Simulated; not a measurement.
# F6Se2, PBE with spin-orbit coupling: a self-consistent calculation at fixed positions

Program: an electronic-structure code (development build), plane waves with its own PAW datasets. The cell is a known structure type with other elements put in, at an estimated volume. It was generated, and needn't be a real material.

## Input

Lengths are in Å, energies in eV and positions fractional. Keys for the starting density, mixing and convergence are left out.

```yaml
crystal:
  lattice:
    - [2.307063, -4.30445, 0.0]
    - [0.0, 2.770478, -4.02185]
    - [2.862034, 4.30445, 0.0]
  atoms:
    - { symbol: F, position: [0.892, 0.75, 0.75] }
    - { symbol: F, position: [0.25, 0.392, 0.75] }
    - { symbol: F, position: [0.608, 0.108, 0.75] }
    - { symbol: F, position: [0.108, 0.25, 0.25] }
    - { symbol: F, position: [0.75, 0.608, 0.25] }
    - { symbol: F, position: [0.392, 0.892, 0.25] }
    - { symbol: Se, position: [0.0, 0.0, 0.0] }
    - { symbol: Se, position: [0.5, 0.5, 0.5] }
kpoints:
  mp_grid: { grid: [5, 5, 4], shift: [0.0, 0.0, 0.5] }
magnetization:
  noncollinear: true
  spin_orbit: true
scf:
  occupations: { method: fermi_dirac }
hamiltonian:
  pseudopotentials: { kind: paw_fr }
  xc: pbe
basis:
  ecutwfc: 420
```

## Result

- Free energy: -15776.9414 eV per cell, -1972.1177 eV per atom (its zero depends on the PAW datasets)
- Energy extrapolated to zero smearing: -15776.8969 eV per cell
- Valence electrons: 74
- k-points at the start of the run: 30
- Spin: spinor wavefunctions, with every site's spin moment under 0.01 μB

Electrons near each atom are the smooth valence density's integral over a sphere (radii in Å: F 0.96, Se 1.40). The spheres may overlap, only waves up to 11 Å⁻¹ are summed, and the values aren't ionic charges.

| Atom | Electrons |
|---|---|
| F 1 | 6.78 |
| F 2 | 6.78 |
| F 3 | 6.78 |
| F 4 | 6.78 |
| F 5 | 6.78 |
| F 6 | 6.78 |
| Se 7 | 16.05 |
| Se 8 | 16.05 |

Long-wave Fourier components of the smooth valence density, as its integral over the cell times exp(-iG·r), in electrons:

| h k l | d, Å | Re | Im |
|---|---|---|---|
| 0 1 1 | 3.545 | 26.3 | 0.00 |
| 1 0 -1 | 3.545 | 26.3 | 0.00 |
| 1 -1 0 | 3.545 | 26.3 | 0.00 |
| 0 1 -1 | 2.577 | 16.8 | 0.00 |
| 1 -1 -2 | 2.577 | 16.8 | 0.00 |
| 1 0 1 | 2.577 | 16.8 | 0.00 |
| 2 -1 -1 | 2.442 | 4.61 | 0.00 |
| 1 1 0 | 2.442 | 4.61 | 0.00 |
| 1 -2 -1 | 2.442 | 4.61 | 0.00 |
| 0 0 2 | 2.166 | -8.86 | 0.00 |
| 1 1 -1 | 2.127 | 21.5 | 0.00 |
| 1 -2 -2 | 2.127 | 21.5 | 0.00 |
| 2 -1 -2 | 2.127 | -21.5 | 0.00 |
| 1 1 1 | 2.127 | -21.5 | 0.00 |

This state isn't known to be the ground state.
